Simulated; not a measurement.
# NaVO2, HSE06: a self-consistent calculation at fixed positions

Program: an electronic-structure code (development build), plane waves with its own PAW datasets. The cell is a known structure type with other elements put in, then strained and with its atoms displaced. It was generated, and needn't be a real material.

## Input

Lengths are in Å, energies in eV and positions fractional. Keys for the starting density, mixing and convergence are left out.

```yaml
crystal:
  lattice:
    - [1.393031, 2.420037, 0.010953]
    - [-1.440026, 2.44717, 0.017199]
    - [0.004138, -1.592404, 5.295238]
  atoms:
    - { symbol: Na, position: [0.013784, 0.060007, 0.0191] }
    - { symbol: V, position: [0.47778, 0.506374, 0.509143], spin: 2.0 }
    - { symbol: O, position: [0.239831, 0.243989, 0.668822] }
    - { symbol: O, position: [0.767845, 0.658365, 0.263455] }
kpoints:
  mp_grid: { grid: [7, 7, 4], shift: [0, 0, 0] }
magnetization:
  spin_polarized: true
scf:
  occupations: { method: gaussian, width: 0.0667 }
hamiltonian:
  pseudopotentials: { kind: paw }
  xc: hse06
basis:
  ecutwfc: 420
```

## Result

- Free energy: -5534.3129 eV per cell, -1383.5782 eV per atom (its zero depends on the PAW datasets)
- Energy extrapolated to zero smearing: -5534.3129 eV per cell
- Valence electrons: 34
- k-points at the start of the run: 99
- Spin: collinear
- Total spin moment of the cell: about 2.0 μB

Electrons near each atom are the smooth valence density's integral over a sphere (radii in Å: Na 1.40, V 1.40, O 0.95). The spheres may overlap, only waves up to 11 Å⁻¹ are summed, and the values aren't ionic charges. The spin moments are the program's own, from other spheres that don't overlap.

| Atom | Electrons | Spin moment, μB |
|---|---|---|
| Na 1 | 9.14 | 0.00 |
| V 2 | 13.90 | 1.29 |
| O 3 | 6.01 | 0.03 |
| O 4 | 5.86 | 0.04 |

Long-wave Fourier components of the smooth valence density, as the integral over the cell of the density times exp(-iG·r), in electrons:

| h k l | d, Å | Re | Im |
|---|---|---|---|
| 0 0 1 | 5.304 | -6.22 | -1.13 |
| 0 0 2 | 2.652 | 7.32 | -5.29 |
| 0 1 0 | 2.443 | -3.34 | -2.57 |
| 1 1 -1 | 2.401 | 2.33 | -2.88 |
| 1 0 0 | 2.401 | -0.17 | -1.50 |
| 0 1 -1 | 2.352 | 6.24 | -1.98 |
| 1 1 0 | 2.334 | 5.04 | -4.02 |
| 1 0 -1 | 2.321 | 5.44 | 3.22 |
| 0 1 1 | 2.107 | 16.6 | 0.07 |
| 1 0 1 | 2.074 | 17.3 | 0.52 |
| 1 1 -2 | 2.065 | 15.7 | -0.63 |
| 1 1 1 | 1.944 | -0.70 | -2.79 |
| 0 1 -2 | 1.942 | 4.05 | -1.65 |
| 1 0 -2 | 1.928 | 2.33 | -1.85 |

This state isn't known to be the ground state. A hybrid can settle in a wrong state on a partly filled d or f shell, so these values are doubtful.
